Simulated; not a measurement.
# CCl, PBE: a self-consistent calculation at fixed positions

Program: an electronic-structure code (development build), plane waves with its own PAW datasets. The system is an isolated atom, molecule or cluster in a periodic box.

## Input

Lengths are in Å, energies in eV and positions fractional. Keys for the starting density, mixing and convergence are left out.

```yaml
crystal:
  lattice:
    - [8.673495, 0.0, 0.0]
    - [0.0, 8.860931, 0.0]
    - [0.0, 0.0, 9.665673]
  atoms:
    - { symbol: C, position: [0.547465669, 0.46100682, 0.599803539], spin: 1.0 }
    - { symbol: Cl, position: [0.452534331, 0.53899318, 0.400196461], spin: 1.0 }
kpoints:
  mp_grid: { grid: [1, 1, 1], shift: [0.0, 0.0, 0.0] }
magnetization:
  spin_polarized: true
scf:
  occupations: { method: gaussian, width: 0.0494 }
hamiltonian:
  pseudopotentials: { kind: paw }
  xc: pbe
basis:
  ecutwfc: 420
total_charge: 1
```

## Result

- Free energy: -1316.2985 eV per cell, -658.1493 eV per atom (its zero depends on the PAW datasets)
- Energy extrapolated to zero smearing: -1316.2985 eV per cell
- Valence electrons: 10
- k-points at the start of the run: 1
- Spin: collinear, with every site's spin moment under 0.01 μB

Electrons near each atom are the smooth valence density's integral over a sphere (radii in Å: C 1.06, Cl 1.28). The spheres may overlap, only waves up to 11 Å⁻¹ are summed, and the values aren't ionic charges.

| Atom | Electrons |
|---|---|
| C 1 | 2.63 |
| Cl 2 | 5.73 |

Long-wave Fourier components of the smooth valence density, as its integral over the cell times exp(-iG·r), in electrons:

| h k l | d, Å | Re | Im |
|---|---|---|---|
| 0 0 1 | 9.666 | -7.66 | -1.73 |
| 0 1 0 | 8.861 | -9.00 | 0.69 |
| 1 0 0 | 8.674 | -8.84 | -0.84 |
| 0 1 1 | 6.532 | 8.09 | 0.98 |
| 0 1 -1 | 6.532 | 5.70 | -2.08 |
| 1 0 1 | 6.455 | 5.34 | 2.17 |
| 1 0 -1 | 6.455 | 8.22 | -0.84 |
| 1 1 0 | 6.198 | 8.55 | 0.14 |
| 1 -1 0 | 6.198 | 7.37 | 1.34 |
| 1 1 1 | 5.218 | -6.31 | -1.51 |
| 1 1 -1 | 5.218 | -6.80 | 1.30 |
| 1 -1 1 | 5.218 | -3.30 | -2.32 |
| 1 -1 -1 | 5.218 | -8.02 | 0.20 |
| 0 0 2 | 4.833 | 2.59 | 2.30 |

This state isn't known to be the ground state.
